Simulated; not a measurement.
# VTi7O16, PBE +U: a self-consistent calculation at fixed positions

Program: an electronic-structure code (development build), plane waves with its own PAW datasets. The cell is a crystal's, with a point defect. It was generated, and needn't be a real material.

## Input

Lengths are in Å, energies in eV and positions fractional. Keys for the starting density, mixing and convergence are left out.

```yaml
crystal:
  lattice:
    - [4.55441719, 4.55441719, 0.0]
    - [-4.55441719, 4.55441719, 0.0]
    - [0.0, 0.0, 5.87519817]
  atoms:
    - { symbol: V, position: [0.0, 0.0, 0.0], spin: 1.0 }
    - { symbol: Ti, position: [0.0, 0.0, 0.5] }
    - { symbol: Ti, position: [0.5, 0.5, 0.0] }
    - { symbol: Ti, position: [0.5, 0.5, 0.5] }
    - { symbol: Ti, position: [0.5, 0.0, 0.25] }
    - { symbol: Ti, position: [0.5, 0.0, 0.75] }
    - { symbol: Ti, position: [0.0, 0.5, 0.25] }
    - { symbol: Ti, position: [0.0, 0.5, 0.75] }
    - { symbol: O, position: [0.304, 0.0, 0.0] }
    - { symbol: O, position: [0.304, 0.0, 0.5] }
    - { symbol: O, position: [0.804, 0.5, 0.0] }
    - { symbol: O, position: [0.804, 0.5, 0.5] }
    - { symbol: O, position: [0.696, 0.0, 0.0] }
    - { symbol: O, position: [0.696, 0.0, 0.5] }
    - { symbol: O, position: [0.196, 0.5, 0.0] }
    - { symbol: O, position: [0.196, 0.5, 0.5] }
    - { symbol: O, position: [0.5, 0.696, 0.25] }
    - { symbol: O, position: [0.5, 0.696, 0.75] }
    - { symbol: O, position: [0.0, 0.196, 0.25] }
    - { symbol: O, position: [0.0, 0.196, 0.75] }
    - { symbol: O, position: [0.5, 0.304, 0.25] }
    - { symbol: O, position: [0.5, 0.304, 0.75] }
    - { symbol: O, position: [0.0, 0.804, 0.25] }
    - { symbol: O, position: [0.0, 0.804, 0.75] }
kpoints:
  mp_grid: { grid: [3, 3, 3], shift: [0.5, 0.5, 0.5] }
magnetization:
  spin_polarized: true
scf:
  occupations: { method: fermi_dirac }
hamiltonian:
  pseudopotentials: { kind: paw }
  xc: pbe
  hubbard:
    projectors: all-electron-ortho-atomic
    sites: [{ species: V, l: d, u_eff: 3.81 }]
basis:
  ecutwfc: 420
```

## Result

- Free energy: -29516.1528 eV per cell, -1229.8397 eV per atom (its zero depends on the PAW datasets)
- Energy extrapolated to zero smearing: -29516.1526 eV per cell
- Valence electrons: 193
- k-points at the start of the run: 8
- Spin: collinear
- Total spin moment of the cell: about 1.1 μB

Electrons near each atom are the smooth valence density's integral over a sphere (radii in Å: V 1.40, Ti 1.40, O 0.95). The spheres may overlap, only waves up to 11 Å⁻¹ are summed, and the values aren't ionic charges. The spin moments are the program's own, from other spheres that don't overlap.

| Atom | Electrons | Spin moment, μB |
|---|---|---|
| V 1 | 13.12 | 0.83 |
| Ti 2 | 12.07 | 0.01 |
| Ti 3 | 12.07 | 0.00 |
| Ti 4 | 12.07 | 0.00 |
| Ti 5 | 12.07 | 0.00 |
| Ti 6 | 12.07 | 0.00 |
| Ti 7 | 12.08 | 0.01 |
| Ti 8 | 12.08 | 0.01 |
| O 9 | 5.78 | -0.02 |
| O 10 | 5.78 | 0.00 |
| O 11 | 5.79 | 0.00 |
| O 12 | 5.79 | 0.00 |
| O 13 | 5.78 | -0.02 |
| O 14 | 5.78 | 0.00 |
| O 15 | 5.79 | 0.00 |
| O 16 | 5.79 | 0.00 |
| O 17 | 5.78 | 0.00 |
| O 18 | 5.78 | 0.00 |
| O 19 | 5.78 | 0.00 |
| O 20 | 5.78 | 0.00 |
| O 21 | 5.78 | 0.00 |
| O 22 | 5.78 | 0.00 |
| O 23 | 5.78 | 0.00 |
| O 24 | 5.78 | 0.00 |

Eigenvalues of the Hubbard occupation matrices (spin up; spin down):

- V 1 3d: 0.20 0.20 0.33 0.34 0.98; 0.10 0.16 0.16 0.30 0.31

Long-wave Fourier components of the smooth valence density, as its integral over the cell times exp(-iG·r), in electrons:

| h k l | d, Å | Re | Im |
|---|---|---|---|
| 0 1 0 | 6.441 | 0.98 | 0.00 |
| 1 0 0 | 6.441 | 1.05 | 0.00 |
| 0 0 1 | 5.875 | 1.00 | 0.00 |
| 1 1 0 | 4.554 | 1.02 | 0.00 |
| 1 -1 0 | 4.554 | 1.02 | 0.00 |
| 0 1 1 | 4.341 | 0.96 | 0.00 |
| 0 1 -1 | 4.341 | 0.96 | 0.00 |
| 1 0 1 | 4.341 | 1.02 | 0.00 |
| 1 0 -1 | 4.341 | 1.02 | 0.00 |
| 1 1 1 | 3.599 | 0.99 | 0.00 |
| 1 1 -1 | 3.599 | 0.99 | 0.00 |
| 1 -1 1 | 3.599 | 0.99 | 0.00 |
| 1 -1 -1 | 3.599 | 0.99 | 0.00 |
| 0 2 0 | 3.220 | 69.2 | 0.00 |

This state isn't known to be the ground state.
